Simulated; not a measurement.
# Fe4O2Bi4, r2SCAN: a self-consistent calculation at fixed positions

Program: an electronic-structure code (development build), plane waves with its own PAW datasets. The cell is a known structure type with other elements put in, at an estimated volume. It was generated, and needn't be a real material.

## Input

Lengths are in Å, energies in eV and positions fractional. Keys for the starting density, mixing and convergence are left out.

```yaml
crystal:
  lattice:
    - [0.0, 4.99197028, 3.87900479]
    - [0.0, -4.99197028, 3.87900479]
    - [5.04187413, 0.0, -3.87900479]
  atoms:
    - { symbol: Fe, position: [0.0, 0.0, 0.0] }
    - { symbol: Fe, position: [0.5, 0.0, 0.5] }
    - { symbol: Fe, position: [0.5, 0.0, 0.0] }
    - { symbol: Fe, position: [0.5, 0.5, 0.5] }
    - { symbol: O, position: [0.375, 0.125, 0.25] }
    - { symbol: O, position: [0.625, 0.875, 0.75] }
    - { symbol: Bi, position: [0.074, 0.824, 0.648] }
    - { symbol: Bi, position: [0.676, 0.426, 0.852] }
    - { symbol: Bi, position: [0.926, 0.176, 0.352] }
    - { symbol: Bi, position: [0.324, 0.574, 0.148] }
kpoints:
  mp_grid: { grid: [4, 4, 4], shift: [0.5, 0.5, 0.5] }
magnetization:
  spin_polarized: false
scf:
  occupations: { method: fermi_dirac, width: 0.0308 }
  lower_state_search: "off"
hamiltonian:
  pseudopotentials: { kind: paw }
  xc: r2scan
basis:
  ecutwfc: 500
```

## Result

- Free energy: -68712.1018 eV per cell, -6871.2102 eV per atom (its zero depends on the PAW datasets)
- Energy extrapolated to zero smearing: -68712.0726 eV per cell
- Valence electrons: 136
- k-points at the start of the run: 15
- Spin: not polarised

Electrons near each atom are the smooth valence density's integral over a sphere (radii in Å: Fe 1.40, O 0.95, Bi 1.40). The spheres may overlap, only waves up to 11 Å⁻¹ are summed, and the values aren't ionic charges.

| Atom | Electrons |
|---|---|
| Fe 1 | 16.00 |
| Fe 2 | 16.00 |
| Fe 3 | 16.00 |
| Fe 4 | 16.00 |
| O 5 | 5.68 |
| O 6 | 5.68 |
| Bi 7 | 12.99 |
| Bi 8 | 12.99 |
| Bi 9 | 12.99 |
| Bi 10 | 12.99 |

Long-wave Fourier components of the smooth valence density, as its integral over the cell times exp(-iG·r), in electrons:

| h k l | d, Å | Re | Im |
|---|---|---|---|
| 0 1 0 | 5.236 | 25.5 | 0.00 |
| 0 1 -1 | 5.236 | 25.5 | 0.00 |
| 1 0 0 | 5.236 | -25.5 | 0.00 |
| 1 0 -1 | 5.236 | 25.5 | 0.00 |
| 1 -1 -1 | 3.547 | -20.0 | 0.00 |
| 1 -1 1 | 3.547 | 20.0 | 0.00 |
| 1 1 0 | 3.074 | 17.1 | 0.00 |
| 1 1 -2 | 3.074 | -17.1 | 0.00 |
| 0 2 -1 | 3.063 | 41.2 | 0.00 |
| 2 0 -1 | 3.063 | -41.2 | 0.00 |
| 0 1 1 | 2.947 | -1.31 | 0.00 |
| 1 0 1 | 2.947 | -1.31 | 0.00 |
| 1 0 -2 | 2.947 | 1.31 | 0.00 |
| 0 1 -2 | 2.947 | -1.31 | 0.00 |

This state isn't known to be the ground state.
